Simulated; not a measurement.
# Ga2Na2Sb3Pb4, a composed functional +U: a self-consistent calculation at fixed positions

Program: an electronic-structure code (development build), plane waves with its own PAW datasets. The cell is a crystal's, with a point defect. It was generated, and needn't be a real material.

## Input

Lengths are in Å, energies in eV and positions fractional. Keys for the starting density, mixing and convergence are left out.

```yaml
crystal:
  lattice:
    - [-0.049669, 0.164436, 6.451859]
    - [6.759632, -0.018792, -0.050875]
    - [3.383985, 7.610493, -3.066148]
  atoms:
    - { symbol: Ga, position: [0.744838, 0.503582, 0.997584] }
    - { symbol: Ga, position: [0.25791, 0.50272, 0.004561] }
    - { symbol: Na, position: [0.247445, 0.996793, 0.00398] }
    - { symbol: Na, position: [0.753307, 0.998749, 0.00139] }
    - { symbol: Sb, position: [0.59555, 0.61219, 0.196237] }
    - { symbol: Sb, position: [0.410418, 0.394933, 0.812238] }
    - { symbol: Sb, position: [0.103191, 0.187829, 0.197317] }
    - { symbol: Pb, position: [0.821709, 0.417147, 0.647791] }
    - { symbol: Pb, position: [0.184968, 0.571934, 0.359219] }
    - { symbol: Pb, position: [0.68218, 0.066345, 0.347975] }
    - { symbol: Pb, position: [0.323413, 0.925313, 0.651649] }
kpoints:
  mp_grid: { grid: [3, 3, 3], shift: [0.0, 0.0, 0.5] }
magnetization:
  spin_polarized: false
scf:
  occupations: { method: fermi_dirac }
  lower_state_search: "off"
hamiltonian:
  pseudopotentials: { kind: paw }
  xc: { exchange: r2scan, correlation: pbesol }
  hubbard:
    projectors: all-electron-ortho-atomic
    sites: [{ species: Ga, l: d, u_eff: 8.02 }]
basis:
  ecutwfc: 500
```

## Result

- Free energy: -77836.8267 eV per cell, -7076.0752 eV per atom (its zero depends on the PAW datasets)
- Energy extrapolated to zero smearing: -77836.7232 eV per cell
- Valence electrons: 145
- k-points at the start of the run: 14
- Spin: not polarised

Electrons near each atom are the smooth valence density's integral over a sphere (radii in Å: Ga 1.40, Na 1.40, Sb 1.40, Pb 1.40). The spheres may overlap, only waves up to 11 Å⁻¹ are summed, and the values aren't ionic charges.

| Atom | Electrons |
|---|---|
| Ga 1 | 12.04 |
| Ga 2 | 12.11 |
| Na 3 | 8.34 |
| Na 4 | 8.33 |
| Sb 5 | 13.23 |
| Sb 6 | 13.26 |
| Sb 7 | 13.19 |
| Pb 8 | 11.85 |
| Pb 9 | 11.85 |
| Pb 10 | 11.84 |
| Pb 11 | 11.85 |

Eigenvalues of the Hubbard occupation matrices (for one spin):

- Ga 1 3d: 1.00 1.00 1.00 1.00 1.00
- Ga 2 3d: 1.00 1.00 1.00 1.00 1.00

Long-wave Fourier components of the smooth valence density, as its integral over the cell times exp(-iG·r), in electrons:

| h k l | d, Å | Re | Im |
|---|---|---|---|
| 0 0 1 | 7.695 | 25.4 | -13.2 |
| 0 1 0 | 6.200 | -21.9 | -11.0 |
| 0 1 1 | 6.177 | -7.85 | -8.73 |
| 1 0 0 | 6.053 | -12.2 | -7.39 |
| 1 0 -1 | 5.843 | -10.8 | 7.15 |
| 1 -1 -1 | 4.700 | 3.30 | 11.9 |
| 1 1 0 | 4.630 | 6.38 | -11.7 |
| 1 0 1 | 4.114 | 0.31 | -10.3 |
| 0 1 -1 | 4.096 | -14.1 | 1.42 |
| 1 -1 0 | 4.083 | 2.40 | 7.15 |
| 0 1 2 | 4.077 | 3.63 | 4.15 |
| 1 1 1 | 4.025 | 3.24 | 0.31 |
| 1 -1 -2 | 3.942 | 2.78 | -0.43 |
| 1 0 -2 | 3.921 | 3.47 | 9.86 |

This state isn't known to be the ground state.
